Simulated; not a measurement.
# BrNC7H4, r2SCAN: a self-consistent calculation at fixed positions

Program: an electronic-structure code (development build), plane waves with its own PAW datasets. The cell is a crystal's, with a point defect. It was generated, and needn't be a real material.

## Input

Lengths are in Å, energies in eV and positions fractional. Keys for the starting density, mixing and convergence are left out.

```yaml
crystal:
  lattice:
    - [4.677516, 4.149716, -0.087165]
    - [4.664649, -4.135381, -0.004882]
    - [0.061956, 0.03982, -4.001531]
  atoms:
    - { symbol: Br, position: [0.262418, 0.260336, 0.993191] }
    - { symbol: "N", position: [0.593311, 0.583311, 0.155714] }
    - { symbol: C, position: [0.100935, 0.08927, 0.805547] }
    - { symbol: C, position: [0.146744, 0.879797, 0.732976] }
    - { symbol: C, position: [0.870499, 0.168442, 0.73325] }
    - { symbol: H, position: [0.31893, 0.822107, 0.808154] }
    - { symbol: H, position: [0.824075, 0.307498, 0.78074] }
    - { symbol: C, position: [0.046914, 0.725404, 0.54348] }
    - { symbol: H, position: [0.753698, 0.042241, 0.546822] }
    - { symbol: H, position: [0.087313, 0.593762, 0.484881] }
    - { symbol: C, position: [0.604265, 0.081366, 0.508467] }
    - { symbol: C, position: [0.822866, 0.843144, 0.472896] }
    - { symbol: C, position: [0.710079, 0.673605, 0.288933] }
kpoints:
  mp_grid: { grid: [3, 3, 5], shift: [0.5, 0.5, 0.0] }
magnetization:
  spin_polarized: false
scf:
  occupations: { method: gaussian, width: 0.1286 }
  lower_state_search: "off"
hamiltonian:
  pseudopotentials: { kind: paw }
  xc: r2scan
basis:
  ecutwfc: 500
```

## Result

- Free energy: -4985.6799 eV per cell, -383.5138 eV per atom (its zero depends on the PAW datasets)
- Energy extrapolated to zero smearing: -4985.6799 eV per cell
- Valence electrons: 44
- k-points at the start of the run: 23
- Spin: not polarised

Electrons near each atom are the smooth valence density's integral over a sphere (radii in Å: Br 1.40, N 1.02, C 1.06, H 0.66). The spheres may overlap, only waves up to 11 Å⁻¹ are summed, and the values aren't ionic charges.

| Atom | Electrons |
|---|---|
| Br 1 | 6.40 |
| N 2 | 5.37 |
| C 3 | 4.66 |
| C 4 | 4.67 |
| C 5 | 4.24 |
| H 6 | 0.82 |
| H 7 | 1.16 |
| C 8 | 4.60 |
| H 9 | 1.19 |
| H 10 | 1.21 |
| C 11 | 3.58 |
| C 12 | 4.06 |
| C 13 | 4.94 |

Long-wave Fourier components of the smooth valence density, as its integral over the cell times exp(-iG·r), in electrons:

| h k l | d, Å | Re | Im |
|---|---|---|---|
| 1 0 0 | 6.206 | 4.98 | 2.60 |
| 0 1 0 | 6.189 | 5.83 | 2.12 |
| 1 1 0 | 4.670 | 0.89 | -0.47 |
| 1 -1 0 | 4.142 | 9.13 | -2.49 |
| 0 0 1 | 4.000 | -3.33 | 4.62 |
| 1 0 1 | 3.412 | 2.46 | 2.05 |
| 0 1 1 | 3.362 | 0.90 | 2.20 |
| 0 1 -1 | 3.357 | -9.81 | -15.5 |
| 1 0 -1 | 3.315 | -9.51 | -15.0 |
| 2 0 0 | 3.103 | -3.65 | -7.35 |
| 0 2 0 | 3.095 | -4.75 | -6.79 |
| 1 1 1 | 3.077 | -0.46 | -2.49 |
| 1 1 -1 | 3.001 | 0.98 | -15.6 |
| 2 1 0 | 2.917 | 2.91 | 2.43 |

This state isn't known to be the ground state.
